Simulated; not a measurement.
# Se4La2RbMo, PBE: a self-consistent calculation at fixed positions

Program: an electronic-structure code (development build), plane waves with its own PAW datasets. The cell is a crystal's, with a point defect. It was generated, and needn't be a real material.

## Input

Lengths are in Å, energies in eV and positions fractional. Keys for the starting density, mixing and convergence are left out.

```yaml
crystal:
  lattice:
    - [6.29708, 3.6644, -0.097064]
    - [-2.117995, 3.697255, 0.018558]
    - [1.995919, 1.20016, 7.683527]
  atoms:
    - { symbol: Se, position: [0.260837, 0.518934, 0.698266] }
    - { symbol: Se, position: [0.738148, 0.018222, 0.731184] }
    - { symbol: Se, position: [0.254079, 0.052849, 0.305827] }
    - { symbol: Se, position: [0.748736, 0.48151, 0.260535] }
    - { symbol: La, position: [0.996342, 0.516137, 0.478661] }
    - { symbol: La, position: [0.481143, 0.965901, 0.505727] }
    - { symbol: Rb, position: [0.983807, 0.004679, 0.996136] }
    - { symbol: Mo, position: [0.521391, 0.488247, 0.981858] }
kpoints:
  mp_grid: { grid: [3, 4, 3], shift: [0.0, 0.5, 0.0] }
magnetization:
  spin_polarized: false
scf:
  occupations: { method: fermi_dirac }
  lower_state_search: "off"
hamiltonian:
  pseudopotentials: { kind: paw }
  xc: pbe
basis:
  ecutwfc: 420
```

## Result

- Free energy: -42605.8683 eV per cell, -5325.7335 eV per atom (its zero depends on the PAW datasets)
- Energy extrapolated to zero smearing: -42605.7349 eV per cell
- Valence electrons: 109
- k-points at the start of the run: 18
- Spin: not polarised

Electrons near each atom are the smooth valence density's integral over a sphere (radii in Å: Se 1.40, La 1.40, Rb 1.40, Mo 1.40). The spheres may overlap, only waves up to 11 Å⁻¹ are summed, and the values aren't ionic charges.

| Atom | Electrons |
|---|---|
| Se 1 | 15.16 |
| Se 2 | 15.02 |
| Se 3 | 15.19 |
| Se 4 | 15.08 |
| La 5 | 8.23 |
| La 6 | 8.35 |
| Rb 7 | 7.51 |
| Mo 8 | 12.06 |

Long-wave Fourier components of the smooth valence density, as its integral over the cell times exp(-iG·r), in electrons:

| h k l | d, Å | Re | Im |
|---|---|---|---|
| 0 0 1 | 7.714 | -10.6 | 0.80 |
| 1 0 0 | 7.001 | -7.27 | 1.59 |
| 1 0 1 | 6.092 | -3.73 | 5.96 |
| 1 0 -1 | 4.589 | -3.74 | 12.8 |
| 0 1 0 | 4.261 | -4.87 | -4.69 |
| 1 0 2 | 3.861 | -0.70 | -3.30 |
| 0 0 2 | 3.857 | -18.3 | 2.79 |
| 0 1 1 | 3.744 | -9.72 | 0.43 |
| 0 1 -1 | 3.716 | 0.55 | -3.18 |
| 1 1 0 | 3.646 | 3.92 | -0.94 |
| 1 -1 0 | 3.633 | 2.92 | -0.97 |
| 2 0 1 | 3.583 | 14.4 | -2.54 |
| 1 1 1 | 3.509 | -21.2 | 7.30 |
| 2 0 0 | 3.500 | -24.4 | 0.32 |

This state isn't known to be the ground state.
